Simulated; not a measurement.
# SeO, PBE: a self-consistent calculation at fixed positions

Program: an electronic-structure code (development build), plane waves with its own PAW datasets. The cell is a known structure type with other elements put in, then strained and with its atoms displaced. It was generated, and needn't be a real material.

## Input

Lengths are in Å, energies in eV and positions fractional. Keys for the starting density, mixing and convergence are left out.

```yaml
crystal:
  lattice:
    - [0.061926, 2.527259, 2.580349]
    - [2.586836, 0.025018, 2.617257]
    - [2.573761, 2.551092, 0.038093]
  atoms:
    - { symbol: Se, position: [0.510834, 0.535444, 0.47642] }
    - { symbol: O, position: [0.09824, 0.983687, 0.009331] }
kpoints:
  mp_grid: { grid: [6, 6, 6], shift: [0.0, 0.0, 0.0] }
magnetization:
  spin_polarized: false
scf:
  occupations: { method: fermi_dirac }
  lower_state_search: "off"
hamiltonian:
  pseudopotentials: { kind: paw }
  xc: pbe
basis:
  ecutwfc: 420
```

## Result

- Free energy: -6032.7058 eV per cell, -3016.3529 eV per atom (its zero depends on the PAW datasets)
- Energy extrapolated to zero smearing: -6032.6803 eV per cell
- Valence electrons: 22
- k-points at the start of the run: 112
- Spin: not polarised

Electrons near each atom are the smooth valence density's integral over a sphere (radii in Å: Se 1.40, O 0.95). The spheres may overlap, only waves up to 11 Å⁻¹ are summed, and the values aren't ionic charges.

| Atom | Electrons |
|---|---|
| Se 1 | 14.43 |
| O 2 | 5.32 |

Long-wave Fourier components of the smooth valence density, as its integral over the cell times exp(-iG·r), in electrons:

| h k l | d, Å | Re | Im |
|---|---|---|---|
| 1 1 1 | 2.994 | -6.94 | -0.82 |
| 0 1 0 | 2.955 | -6.07 | 2.77 |
| 0 0 1 | 2.936 | -6.18 | -1.81 |
| 1 0 0 | 2.899 | -6.98 | -1.72 |
| 1 1 0 | 2.579 | 12.6 | -4.66 |
| 0 1 1 | 2.548 | 13.3 | -0.54 |
| 1 0 1 | 2.526 | 12.5 | -1.65 |
| 1 2 1 | 1.840 | 8.93 | -3.70 |
| 1 1 2 | 1.812 | 9.10 | -1.45 |
| 2 1 1 | 1.805 | 7.78 | -3.77 |
| 0 1 -1 | 1.805 | 9.03 | -2.15 |
| 1 0 -1 | 1.787 | 8.79 | -2.76 |
| 1 -1 0 | 1.777 | 8.65 | -0.54 |
| 2 2 1 | 1.566 | -4.56 | 0.84 |

This state isn't known to be the ground state.
